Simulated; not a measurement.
# YbTi2Sb2, HSE06: a self-consistent calculation at fixed positions

Program: an electronic-structure code (development build), plane waves with its own PAW datasets. The cell is a known structure type with other elements put in, at an estimated volume. It was generated, and needn't be a real material.

## Input

Lengths are in Å, energies in eV and positions fractional. Keys for the starting density, mixing and convergence are left out.

```yaml
crystal:
  lattice:
    - [4.618731, 0.0, 0.0]
    - [-2.309366, 3.999942, 0.0]
    - [0.0, 0.0, 7.59813]
  atoms:
    - { symbol: Yb, position: [0.0, 0.0, 0.0] }
    - { symbol: Ti, position: [0.3333, 0.6667, 0.62] }
    - { symbol: Ti, position: [0.6667, 0.3333, 0.38] }
    - { symbol: Sb, position: [0.3333, 0.6667, 0.26] }
    - { symbol: Sb, position: [0.6667, 0.3333, 0.74] }
kpoints:
  mp_grid: { grid: [3, 3, 1], shift: [0, 0, 0] }
magnetization:
  spin_polarized: false
scf:
  occupations: { method: fermi_dirac }
hamiltonian:
  pseudopotentials: { kind: paw }
  xc: hse06
basis:
  ecutwfc: 420
```

## Result

The hybrid ran on the mesh above. Its free energy and density were then corrected to a 5×5×3 mesh, by adding the change that a PBE run showed between the two meshes.

- Free energy: -31771.6581 eV per cell, -6354.3316 eV per atom (its zero depends on the PAW datasets)
- Valence electrons: 78
- k-points at the start of the run: 4
- Spin: not polarised

Electrons near each atom are the smooth valence density's integral over a sphere (radii in Å: Yb 1.40, Ti 1.40, Sb 1.40). The spheres may overlap, only waves up to 11 Å⁻¹ are summed, and the values aren't ionic charges.

| Atom | Electrons |
|---|---|
| Yb 1 | 22.00 |
| Ti 2 | 10.65 |
| Ti 3 | 10.65 |
| Sb 4 | 13.31 |
| Sb 5 | 13.31 |

Long-wave Fourier components of the smooth valence density, as its integral over the cell times exp(-iG·r), in electrons:

| h k l | d, Å | Re | Im |
|---|---|---|---|
| 0 0 1 | 7.598 | 4.60 | 0.00 |
| 1 0 0 | 4.000 | -0.74 | 0.00 |
| 0 1 0 | 4.000 | -0.74 | 0.00 |
| 1 -1 0 | 4.000 | -0.77 | 0.00 |
| 0 0 2 | 3.799 | -1.21 | 0.00 |
| 1 0 1 | 3.539 | 16.7 | 0.00 |
| 1 0 -1 | 3.539 | 32.4 | 0.00 |
| 0 1 1 | 3.539 | 32.4 | 0.00 |
| 0 1 -1 | 3.539 | 16.7 | 0.00 |
| 1 -1 1 | 3.539 | 32.4 | 0.00 |
| 1 -1 -1 | 3.539 | 16.7 | 0.00 |
| 0 1 2 | 2.755 | 33.2 | 0.00 |
| 0 1 -2 | 2.755 | 13.7 | 0.00 |
| 1 0 2 | 2.755 | 13.7 | 0.00 |

This state isn't known to be the ground state.
